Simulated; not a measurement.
# Sm6In2, r2SCAN: a self-consistent calculation at fixed positions

Program: an electronic-structure code (development build), plane waves with its own PAW datasets. The cell is strained, with displaced atoms. It was generated, and needn't be a real material.

## Input

Lengths are in Å, energies in eV and positions fractional. Keys for the starting density, mixing and convergence are left out.

```yaml
crystal:
  lattice:
    - [9.791801, -0.388228, -0.258069]
    - [-0.194114, 4.694215, -0.116001]
    - [-0.129035, -0.116001, 4.911188]
  atoms:
    - { symbol: Sm, position: [0.000485, 0.512271, 0.485607], spin: 5.0 }
    - { symbol: Sm, position: [0.502324, 0.493528, 0.47637], spin: 5.0 }
    - { symbol: Sm, position: [0.246903, 0.978431, 0.462618], spin: 5.0 }
    - { symbol: Sm, position: [0.75106, 0.99806, 0.48969], spin: 5.0 }
    - { symbol: Sm, position: [0.255856, 0.536224, 0.969751], spin: 5.0 }
    - { symbol: Sm, position: [0.76841, 0.469616, 0.946624], spin: 5.0 }
    - { symbol: In, position: [0.008052, 0.012686, 0.989035] }
    - { symbol: In, position: [0.468302, 0.011238, 0.995041] }
kpoints:
  mp_grid: { grid: [2, 4, 4], shift: [0.0, 0.0, 0.5] }
magnetization:
  spin_polarized: true
scf:
  occupations: { method: gaussian, width: 0.0106 }
hamiltonian:
  pseudopotentials: { kind: paw }
  xc: r2scan
basis:
  ecutwfc: 500
```

## Result

- Free energy: -60774.4224 eV per cell, -7596.8028 eV per atom (its zero depends on the PAW datasets)
- Energy extrapolated to zero smearing: -60774.4219 eV per cell
- Valence electrons: 122
- k-points at the start of the run: 16
- Spin: collinear
- Total spin moment of the cell: about 37.4 μB

Electrons near each atom are the smooth valence density's integral over a sphere (radii in Å: Sm 1.40, In 1.40). The spheres may overlap, only waves up to 11 Å⁻¹ are summed, and the values aren't ionic charges. The spin moments are the program's own, from other spheres that don't overlap.

| Atom | Electrons | Spin moment, μB |
|---|---|---|
| Sm 1 | 13.87 | 5.84 |
| Sm 2 | 13.83 | 5.84 |
| Sm 3 | 13.88 | 5.81 |
| Sm 4 | 13.86 | 5.85 |
| Sm 5 | 13.89 | 5.72 |
| Sm 6 | 13.85 | 5.84 |
| In 7 | 11.61 | -0.13 |
| In 8 | 11.63 | -0.06 |

Long-wave Fourier components of the smooth valence density, as its integral over the cell times exp(-iG·r), in electrons:

| h k l | d, Å | Re | Im |
|---|---|---|---|
| 1 0 0 | 9.756 | 1.80 | -2.97 |
| 0 0 1 | 4.901 | -4.06 | 0.84 |
| 2 0 0 | 4.878 | -4.15 | 5.98 |
| 0 1 0 | 4.678 | -3.12 | 1.10 |
| 1 0 -1 | 4.481 | 4.15 | -4.83 |
| 1 -1 0 | 4.362 | -6.48 | -3.45 |
| 1 0 1 | 4.285 | -2.78 | -2.05 |
| 1 1 0 | 4.088 | 5.45 | -1.55 |
| 2 0 -1 | 3.558 | -1.42 | 9.68 |
| 2 -1 0 | 3.526 | -4.45 | 2.37 |
| 0 1 -1 | 3.475 | -1.90 | 2.07 |
| 2 0 1 | 3.365 | -3.37 | 2.23 |
| 0 1 1 | 3.300 | -0.61 | -7.05 |
| 1 -1 1 | 3.296 | -3.68 | -1.65 |

This state isn't known to be the ground state. An open f shell has many self-consistent states, and a run often ends in a higher one.
